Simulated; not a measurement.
# Eu2Cl2O4H4, PBE: a self-consistent calculation at fixed positions

Program: an electronic-structure code (development build), plane waves with its own PAW datasets. The cell is strained, with displaced atoms. It was generated, and needn't be a real material.

## Input

Lengths are in Å, energies in eV and positions fractional. Keys for the starting density, mixing and convergence are left out.

```yaml
crystal:
  lattice:
    - [6.220791, -0.014234, -0.003876]
    - [-0.008739, 3.81994, 0.022709]
    - [-2.557195, 0.043306, 6.281901]
  atoms:
    - { symbol: Eu, position: [0.307548, 0.265342, 0.132757] }
    - { symbol: Eu, position: [0.68174, 0.746336, 0.877213] }
    - { symbol: Cl, position: [0.242638, 0.753538, 0.442999] }
    - { symbol: Cl, position: [0.745931, 0.243231, 0.545471] }
    - { symbol: O, position: [0.102126, 0.742634, 0.915547] }
    - { symbol: O, position: [0.916266, 0.238838, 0.076436] }
    - { symbol: O, position: [0.567433, 0.767464, 0.160451] }
    - { symbol: O, position: [0.436801, 0.268635, 0.831055] }
    - { symbol: H, position: [0.061966, 0.750242, 0.756917] }
    - { symbol: H, position: [0.920808, 0.268978, 0.226689] }
    - { symbol: H, position: [0.687637, 0.760801, 0.310234] }
    - { symbol: H, position: [0.314404, 0.245916, 0.6853] }
kpoints:
  mp_grid: { grid: [3, 5, 3], shift: [0.5, 0.5, 0.0] }
magnetization:
  spin_polarized: false
scf:
  occupations: { method: fermi_dirac }
  lower_state_search: "off"
hamiltonian:
  pseudopotentials: { kind: paw }
  xc: pbe
basis:
  ecutwfc: 420
```

## Result

- Free energy: -22024.9555 eV per cell, -1835.4130 eV per atom (its zero depends on the PAW datasets)
- Energy extrapolated to zero smearing: -22024.2122 eV per cell
- Valence electrons: 76
- k-points at the start of the run: 23
- Spin: not polarised

Electrons near each atom are the smooth valence density's integral over a sphere (radii in Å: Eu 1.40, Cl 1.28, O 0.95, H 0.66). The spheres may overlap, only waves up to 11 Å⁻¹ are summed, and the values aren't ionic charges.

| Atom | Electrons |
|---|---|
| Eu 1 | 14.65 |
| Eu 2 | 14.66 |
| Cl 3 | 6.24 |
| Cl 4 | 6.23 |
| O 5 | 5.80 |
| O 6 | 5.81 |
| O 7 | 5.83 |
| O 8 | 5.84 |
| H 9 | 0.95 |
| H 10 | 0.93 |
| H 11 | 0.95 |
| H 12 | 0.97 |

Long-wave Fourier components of the smooth valence density, as its integral over the cell times exp(-iG·r), in electrons:

| h k l | d, Å | Re | Im |
|---|---|---|---|
| 0 0 1 | 6.280 | 23.8 | -0.61 |
| 1 0 0 | 5.760 | -10.8 | -0.69 |
| 1 0 -1 | 5.375 | 8.82 | 0.63 |
| 0 1 0 | 3.820 | -0.99 | 0.07 |
| 1 0 1 | 3.619 | -13.0 | -0.53 |
| 1 0 -2 | 3.337 | 15.2 | 2.05 |
| 0 1 1 | 3.281 | -9.79 | 0.07 |
| 0 1 -1 | 3.246 | 7.74 | 1.25 |
| 1 1 0 | 3.184 | -9.41 | 0.94 |
| 1 -1 0 | 3.183 | 10.4 | 2.06 |
| 0 0 2 | 3.140 | 4.07 | 0.40 |
| 1 -1 -1 | 3.128 | 9.57 | 2.42 |
| 1 1 -1 | 3.099 | -10.1 | -1.70 |
| 2 0 -1 | 3.099 | -4.24 | -2.09 |

This state isn't known to be the ground state.
